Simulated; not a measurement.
# ZrSe4Ag2Pb2, LDA: a self-consistent calculation at fixed positions

Program: an electronic-structure code (development build), plane waves with its own PAW datasets. The cell is a known structure type with other elements put in, at an estimated volume. It was generated, and needn't be a real material.

## Input

Lengths are in Å, energies in eV and positions fractional. Keys for the starting density, mixing and convergence are left out.

```yaml
crystal:
  lattice:
    - [6.026745, 0.0, 0.0]
    - [3.013373, -7.021325, 0.0]
    - [0.0, 0.0, -6.036006]
  atoms:
    - { symbol: Zr, position: [0.0, 0.0, 0.0] }
    - { symbol: Se, position: [0.13618, 0.21242, 0.24098] }
    - { symbol: Se, position: [0.86382, 0.78758, 0.24098] }
    - { symbol: Se, position: [0.3486, 0.78758, 0.75902] }
    - { symbol: Se, position: [0.6514, 0.21242, 0.75902] }
    - { symbol: Ag, position: [0.0, 0.0, 0.5] }
    - { symbol: Ag, position: [0.5, 0.0, 0.0] }
    - { symbol: Pb, position: [0.5, 0.5, 0.2603] }
    - { symbol: Pb, position: [0.0, 0.5, 0.7397] }
kpoints:
  mp_grid: { grid: [3, 3, 3], shift: [0.0, 0.5, 0.0] }
magnetization:
  spin_polarized: false
scf:
  occupations: { method: gaussian, width: 0.0147 }
  lower_state_search: "off"
hamiltonian:
  pseudopotentials: { kind: paw }
  xc: lda
basis:
  ecutwfc: 420
```

## Result

- Free energy: -63733.8297 eV per cell, -7081.5366 eV per atom (its zero depends on the PAW datasets)
- Energy extrapolated to zero smearing: -63733.8287 eV per cell
- Valence electrons: 142
- k-points at the start of the run: 8
- Spin: not polarised

Electrons near each atom are the smooth valence density's integral over a sphere (radii in Å: Zr 1.40, Se 1.40, Ag 1.40, Pb 1.40). The spheres may overlap, only waves up to 11 Å⁻¹ are summed, and the values aren't ionic charges.

| Atom | Electrons |
|---|---|
| Zr 1 | 10.26 |
| Se 2 | 15.04 |
| Se 3 | 15.04 |
| Se 4 | 15.04 |
| Se 5 | 15.04 |
| Ag 6 | 18.21 |
| Ag 7 | 18.22 |
| Pb 8 | 11.78 |
| Pb 9 | 11.78 |

Long-wave Fourier components of the smooth valence density, as its integral over the cell times exp(-iG·r), in electrons:

| h k l | d, Å | Re | Im |
|---|---|---|---|
| 0 1 0 | 7.021 | 34.8 | 0.00 |
| 0 0 1 | 6.036 | 11.5 | 0.00 |
| 1 0 0 | 5.538 | 11.5 | 0.00 |
| 1 1 0 | 5.538 | 11.5 | 0.00 |
| 0 1 1 | 4.577 | 10.5 | 0.00 |
| 0 1 -1 | 4.577 | 10.5 | 0.00 |
| 1 0 1 | 4.081 | -22.0 | -12.6 |
| 1 0 -1 | 4.081 | -22.0 | 12.6 |
| 1 1 1 | 4.081 | -22.0 | 12.6 |
| 1 1 -1 | 4.081 | -22.0 | -12.6 |
| 1 2 0 | 3.697 | 6.24 | 0.00 |
| 1 -1 0 | 3.697 | 6.24 | 0.00 |
| 0 2 0 | 3.511 | 9.48 | 0.00 |
| 1 2 1 | 3.152 | -19.9 | 56.2 |

This state isn't known to be the ground state.
